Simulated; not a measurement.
# Cr2O2S4Nd2, r2SCAN: a self-consistent calculation at fixed positions

Program: an electronic-structure code (development build), plane waves with its own PAW datasets. The cell is strained, with displaced atoms. It was generated, and needn't be a real material.

## Input

Lengths are in Å, energies in eV and positions fractional. Keys for the starting density, mixing and convergence are left out.

```yaml
crystal:
  lattice:
    - [0.00857, 0.008645, 3.683379]
    - [0.02722, -7.943036, -0.018522]
    - [5.741107, 0.004631, 1.855035]
  atoms:
    - { symbol: Cr, position: [0.53332, 0.495001, 0.019776] }
    - { symbol: Cr, position: [0.021514, 0.006087, 0.002731] }
    - { symbol: O, position: [0.854032, 0.939274, 0.284137] }
    - { symbol: O, position: [0.135677, 0.060403, 0.688089] }
    - { symbol: S, position: [0.569489, 0.826424, 0.912792] }
    - { symbol: S, position: [0.429697, 0.199665, 0.094883] }
    - { symbol: Nd, position: [0.294354, 0.808239, 0.430357] }
    - { symbol: Nd, position: [0.746617, 0.195286, 0.534182] }
    - { symbol: S, position: [0.86572, 0.535426, 0.254147] }
    - { symbol: S, position: [0.150025, 0.459427, 0.709777] }
kpoints:
  mp_grid: { grid: [5, 3, 3], shift: [0.0, 0.5, 0.0] }
magnetization:
  spin_polarized: false
scf:
  occupations: { method: gaussian, width: 0.2401 }
  lower_state_search: standard
hamiltonian:
  pseudopotentials: { kind: paw }
  xc: r2scan
basis:
  ecutwfc: 500
```

## Result

- Free energy: -26222.5495 eV per cell, -2622.2549 eV per atom (its zero depends on the PAW datasets)
- Energy extrapolated to zero smearing: -26222.1290 eV per cell
- Valence electrons: 92
- k-points at the start of the run: 23
- Spin: not polarised

Electrons near each atom are the smooth valence density's integral over a sphere (radii in Å: Cr 1.40, O 0.95, S 1.32, Nd 1.40). The spheres may overlap, only waves up to 11 Å⁻¹ are summed, and the values aren't ionic charges.

| Atom | Electrons |
|---|---|
| Cr 1 | 13.40 |
| Cr 2 | 14.55 |
| O 3 | 5.88 |
| O 4 | 5.79 |
| S 5 | 5.43 |
| S 6 | 5.47 |
| Nd 7 | 11.55 |
| Nd 8 | 11.54 |
| S 9 | 5.48 |
| S 10 | 5.33 |

Long-wave Fourier components of the smooth valence density, as its integral over the cell times exp(-iG·r), in electrons:

| h k l | d, Å | Re | Im |
|---|---|---|---|
| 0 1 0 | 7.943 | 12.9 | -1.51 |
| 0 0 1 | 5.737 | 7.43 | -4.61 |
| 0 1 1 | 4.658 | 2.03 | 1.05 |
| 0 1 -1 | 4.643 | -12.5 | -0.23 |
| 0 2 0 | 3.971 | 17.4 | 1.24 |
| 1 0 1 | 3.512 | 1.02 | 3.03 |
| 1 0 0 | 3.502 | 2.18 | 0.96 |
| 0 2 1 | 3.271 | 27.7 | 0.73 |
| 0 2 -1 | 3.260 | 19.3 | 0.99 |
| 1 -1 1 | 3.216 | 24.8 | -4.91 |
| 1 -1 0 | 3.211 | 11.3 | -1.17 |
| 1 1 1 | 3.208 | 8.08 | -3.55 |
| 1 1 0 | 3.198 | 25.0 | -4.59 |
| 0 0 2 | 2.868 | 17.8 | -2.88 |

This state isn't known to be the ground state.
